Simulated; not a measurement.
# Ni2Hg2, PBE: a self-consistent calculation at fixed positions

Program: an electronic-structure code (development build), plane waves with its own PAW datasets. The cell is disordered. It was generated, and needn't be a real material.

## Input

Lengths are in Å, energies in eV and positions fractional. Keys for the starting density, mixing and convergence are left out.

```yaml
crystal:
  lattice:
    - [4.038638, 0.860075, -0.776]
    - [0.0975, 3.540809, -0.558357]
    - [-0.312633, 0.224988, 4.347426]
  atoms:
    - { symbol: Ni, position: [0.148796, 0.705457, 0.329882] }
    - { symbol: Ni, position: [0.115327, 0.276704, 0.728451] }
    - { symbol: Hg, position: [0.626916, 0.524496, 0.997373] }
    - { symbol: Hg, position: [0.588735, 0.085746, 0.418999] }
kpoints:
  mp_grid: { grid: [5, 5, 4], shift: [0.5, 0.5, 0.5] }
magnetization:
  spin_polarized: false
scf:
  occupations: { method: fermi_dirac }
  lower_state_search: "off"
hamiltonian:
  pseudopotentials: { kind: paw }
  xc: pbe
basis:
  ecutwfc: 420
```

## Result

- Free energy: -39303.7919 eV per cell, -9825.9480 eV per atom (its zero depends on the PAW datasets)
- Energy extrapolated to zero smearing: -39303.7504 eV per cell
- Valence electrons: 76
- k-points at the start of the run: 50
- Spin: not polarised

Electrons near each atom are the smooth valence density's integral over a sphere (radii in Å: Ni 1.38, Hg 1.40). The spheres may overlap, only waves up to 11 Å⁻¹ are summed, and the values aren't ionic charges.

| Atom | Electrons |
|---|---|
| Ni 1 | 17.83 |
| Ni 2 | 17.70 |
| Hg 3 | 18.95 |
| Hg 4 | 19.05 |

Long-wave Fourier components of the smooth valence density, as its integral over the cell times exp(-iG·r), in electrons:

| h k l | d, Å | Re | Im |
|---|---|---|---|
| 0 0 1 | 4.230 | -7.58 | -5.53 |
| 1 0 0 | 3.957 | -2.79 | -3.62 |
| 0 1 0 | 3.462 | -8.25 | -5.34 |
| 1 0 -1 | 3.279 | -7.52 | 1.65 |
| 1 1 0 | 2.984 | -0.77 | 3.20 |
| 0 1 -1 | 2.743 | -38.7 | 6.64 |
| 1 1 -1 | 2.721 | -13.4 | -7.74 |
| 0 1 1 | 2.619 | 3.13 | -1.35 |
| 1 0 1 | 2.613 | -2.36 | 16.0 |
| 1 -1 0 | 2.342 | -6.75 | 0.30 |
| 1 1 1 | 2.229 | 25.8 | -30.5 |
| 1 -1 -1 | 2.142 | 31.1 | -23.9 |
| 0 0 2 | 2.115 | -3.64 | 13.7 |
| 1 0 -2 | 2.067 | -22.1 | 22.4 |

This state isn't known to be the ground state.
